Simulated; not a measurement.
# Cr2F6, r2SCAN: a self-consistent calculation at fixed positions

Program: an electronic-structure code (development build), plane waves with its own PAW datasets. The cell matches entry 2102654 of the Crystallography Open Database, at 0.995 times its volume per atom.

## Input

Lengths are in Å, energies in eV and positions fractional. Keys for the starting density, mixing and convergence are left out.

```yaml
crystal:
  lattice:
    - [2.42516766, 1.40017212, 4.40283243]
    - [-2.42516766, 1.40017212, 4.40283243]
    - [0.0, -2.80034424, 4.40283243]
  atoms:
    - { symbol: Cr, position: [0.0, 0.0, 0.0] }
    - { symbol: Cr, position: [0.5, 0.5, 0.5] }
    - { symbol: F, position: [0.8838, 0.6162, 0.25] }
    - { symbol: F, position: [0.25, 0.8838, 0.6162] }
    - { symbol: F, position: [0.6162, 0.25, 0.8838] }
    - { symbol: F, position: [0.1162, 0.3838, 0.75] }
    - { symbol: F, position: [0.75, 0.1162, 0.3838] }
    - { symbol: F, position: [0.3838, 0.75, 0.1162] }
kpoints:
  mp_grid: { grid: [5, 5, 5], shift: [0.5, 0.5, 0.5] }
magnetization:
  spin_polarized: true
scf:
  occupations: { method: cold, width: 0.1017 }
hamiltonian:
  pseudopotentials: { kind: paw }
  xc: r2scan
basis:
  ecutwfc: 500
```

## Result

- Free energy: -11631.3792 eV per cell, -1453.9224 eV per atom (its zero depends on the PAW datasets)
- Energy extrapolated to zero smearing: -11631.3792 eV per cell
- Valence electrons: 70
- k-points at the start of the run: 63 (the crystal's symmetry wasn't imposed)
- Spin: collinear
- Total spin moment of the cell: about 0.0 μB

Electrons near each atom are the smooth valence density's integral over a sphere (radii in Å: Cr 1.40, F 0.96). The spheres may overlap, only waves up to 11 Å⁻¹ are summed, and the values aren't ionic charges. The spin moments are the program's own, from other spheres that don't overlap.

| Atom | Electrons | Spin moment, μB |
|---|---|---|
| Cr 1 | 14.35 | -2.36 |
| Cr 2 | 14.35 | 2.36 |
| F 3 | 6.80 | 0.00 |
| F 4 | 6.80 | 0.00 |
| F 5 | 6.80 | 0.00 |
| F 6 | 6.80 | 0.00 |
| F 7 | 6.80 | 0.00 |
| F 8 | 6.80 | 0.00 |

Long-wave Fourier components of the smooth valence density, as its integral over the cell times exp(-iG·r), in electrons:

| h k l | d, Å | Re | Im |
|---|---|---|---|
| 1 1 0 | 3.544 | 24.0 | 0.00 |
| 0 1 1 | 3.544 | 24.0 | 0.00 |
| 1 0 1 | 3.544 | 24.0 | 0.00 |
| 1 1 2 | 2.596 | 13.3 | 0.00 |
| 1 2 1 | 2.596 | 13.3 | 0.00 |
| 2 1 1 | 2.596 | 13.3 | 0.00 |
| 0 1 -1 | 2.425 | 2.07 | 0.00 |
| 1 0 -1 | 2.425 | 2.07 | 0.00 |
| 1 -1 0 | 2.425 | 2.07 | 0.00 |
| 2 2 2 | 2.201 | -11.8 | 0.00 |
| 0 1 2 | 2.124 | 21.2 | 0.00 |
| 1 0 2 | 2.124 | -21.2 | 0.00 |
| 1 2 0 | 2.124 | 21.2 | 0.00 |
| 2 1 0 | 2.124 | -21.2 | 0.00 |

This state isn't known to be the ground state.
